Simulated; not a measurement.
# O3VHo, a composed functional: a self-consistent calculation at fixed positions

Program: an electronic-structure code (development build), plane waves with its own PAW datasets. The cell is a known structure type with other elements put in, at an estimated volume. It was generated, and needn't be a real material.

## Input

Lengths are in Å, energies in eV and positions fractional. Keys for the starting density, mixing and convergence are left out.

```yaml
crystal:
  lattice:
    - [3.800815, 0.0, 0.0]
    - [0.0, 3.800815, 0.0]
    - [0.0, 0.0, 3.800815]
  atoms:
    - { symbol: O, position: [0.5, 0.5, 0.0], spin: 0.0 }
    - { symbol: O, position: [0.0, 0.5, 0.5], spin: 0.0 }
    - { symbol: O, position: [0.5, 0.0, 0.5], spin: 0.0 }
    - { symbol: V, position: [0.5, 0.5, 0.5], spin: 2.0 }
    - { symbol: Ho, position: [0.0, 0.0, 0.0], spin: -4.0 }
kpoints:
  mp_grid: { grid: [5, 5, 5], shift: [0, 0, 0] }
magnetization:
  spin_polarized: true
scf:
  occupations: { method: fermi_dirac }
hamiltonian:
  pseudopotentials: { kind: paw }
  xc: { preset: r2scan0, exx: 0.184 }
basis:
  ecutwfc: 500
```

## Result

- Free energy: -15957.2965 eV per cell, -3191.4593 eV per atom (its zero depends on the PAW datasets)
- Energy extrapolated to zero smearing: -15957.2962 eV per cell
- Valence electrons: 52
- k-points at the start of the run: 10
- Spin: collinear
- Total spin moment of the cell: about -2.0 μB

Electrons near each atom are the smooth valence density's integral over a sphere (radii in Å: O 0.95, V 1.40, Ho 1.40). The spheres may overlap, only waves up to 11 Å⁻¹ are summed, and the values aren't ionic charges. The spin moments are the program's own, from other spheres that don't overlap.

| Atom | Electrons | Spin moment, μB |
|---|---|---|
| O 1 | 5.85 | 0.03 |
| O 2 | 5.85 | 0.03 |
| O 3 | 5.85 | 0.03 |
| V 4 | 13.87 | 1.44 |
| Ho 5 | 18.45 | -3.96 |

Long-wave Fourier components of the smooth valence density, as the integral over the cell of the density times exp(-iG·r), in electrons:

| h k l | d, Å | Re | Im |
|---|---|---|---|
| 0 0 1 | 3.801 | 0.59 | 0.00 |
| 0 1 0 | 3.801 | 0.59 | 0.00 |
| 1 0 0 | 3.801 | 0.59 | 0.00 |
| 0 1 1 | 2.688 | 15.7 | 0.00 |
| 0 1 -1 | 2.688 | 15.8 | 0.00 |
| 1 0 1 | 2.688 | 15.8 | 0.00 |
| 1 0 -1 | 2.688 | 15.7 | 0.00 |
| 1 1 0 | 2.688 | 15.7 | 0.00 |
| 1 -1 0 | 2.688 | 15.8 | 0.00 |
| 1 1 1 | 2.194 | 14.3 | 0.00 |
| 1 1 -1 | 2.194 | 14.3 | 0.00 |
| 1 -1 1 | 2.194 | 14.3 | 0.00 |
| 1 -1 -1 | 2.194 | 14.3 | 0.00 |
| 0 0 2 | 1.900 | 22.6 | 0.00 |

This state isn't known to be the ground state. A hybrid can settle in a wrong state on a partly filled d or f shell, so these values are doubtful.
